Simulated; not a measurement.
# O6V2Co2, LDA: a self-consistent calculation at fixed positions

Program: an electronic-structure code (development build), plane waves with its own PAW datasets. The cell is a known structure type with other elements put in, at an estimated volume. It was generated, and needn't be a real material.

## Input

Lengths are in Å, energies in eV and positions fractional. Keys for the starting density, mixing and convergence are left out.

```yaml
crystal:
  lattice:
    - [2.33666223, -1.6556724, -4.20525128]
    - [0.0, 2.86377531, -4.20525128]
    - [3.20231467, 1.6556724, 4.20525128]
  atoms:
    - { symbol: O, position: [0.555, 0.96, 0.75] }
    - { symbol: O, position: [0.235, 0.555, 0.75] }
    - { symbol: O, position: [0.96, 0.235, 0.75] }
    - { symbol: O, position: [0.445, 0.04, 0.25] }
    - { symbol: O, position: [0.765, 0.445, 0.25] }
    - { symbol: O, position: [0.04, 0.765, 0.25] }
    - { symbol: V, position: [0.142, 0.142, 0.426] }
    - { symbol: V, position: [0.858, 0.858, 0.574] }
    - { symbol: Co, position: [0.358, 0.358, 0.074] }
    - { symbol: Co, position: [0.642, 0.642, 0.926] }
kpoints:
  mp_grid: { grid: [4, 4, 4], shift: [0.0, 0.0, 0.5] }
magnetization:
  spin_polarized: false
scf:
  occupations: { method: fermi_dirac }
hamiltonian:
  pseudopotentials: { kind: paw }
  xc: lda
basis:
  ecutwfc: 420
```

## Result

- Free energy: -19178.0007 eV per cell, -1917.8001 eV per atom (its zero depends on the PAW datasets)
- Energy extrapolated to zero smearing: -19177.8124 eV per cell
- Valence electrons: 96
- k-points at the start of the run: 12
- Spin: not polarised

Electrons near each atom are the smooth valence density's integral over a sphere (radii in Å: O 0.95, V 1.40, Co 1.39). The spheres may overlap, only waves up to 11 Å⁻¹ are summed, and the values aren't ionic charges.

| Atom | Electrons |
|---|---|
| O 1 | 5.61 |
| O 2 | 5.61 |
| O 3 | 5.61 |
| O 4 | 5.61 |
| O 5 | 5.61 |
| O 6 | 5.61 |
| V 7 | 12.80 |
| V 8 | 12.80 |
| Co 9 | 16.72 |
| Co 10 | 16.72 |

Long-wave Fourier components of the smooth valence density, as its integral over the cell times exp(-iG·r), in electrons:

| h k l | d, Å | Re | Im |
|---|---|---|---|
| 0 0 1 | 4.696 | 7.69 | 0.00 |
| 1 0 0 | 4.205 | -4.19 | 0.00 |
| 1 1 -1 | 4.205 | -4.19 | 0.00 |
| 0 1 0 | 4.205 | -4.19 | 0.00 |
| 1 0 -1 | 3.736 | -13.8 | 0.00 |
| 1 1 0 | 3.736 | -13.8 | 0.00 |
| 0 1 -1 | 3.736 | -13.8 | 0.00 |
| 0 1 1 | 2.751 | -32.4 | 0.00 |
| 1 0 1 | 2.751 | -32.4 | 0.00 |
| 1 1 -2 | 2.751 | -32.4 | 0.00 |
| 2 1 -1 | 2.544 | 26.3 | 0.00 |
| 1 2 -1 | 2.544 | 26.3 | 0.00 |
| 1 -1 0 | 2.544 | 26.3 | 0.00 |
| 1 0 -2 | 2.374 | 1.15 | 0.00 |

This state isn't known to be the ground state.
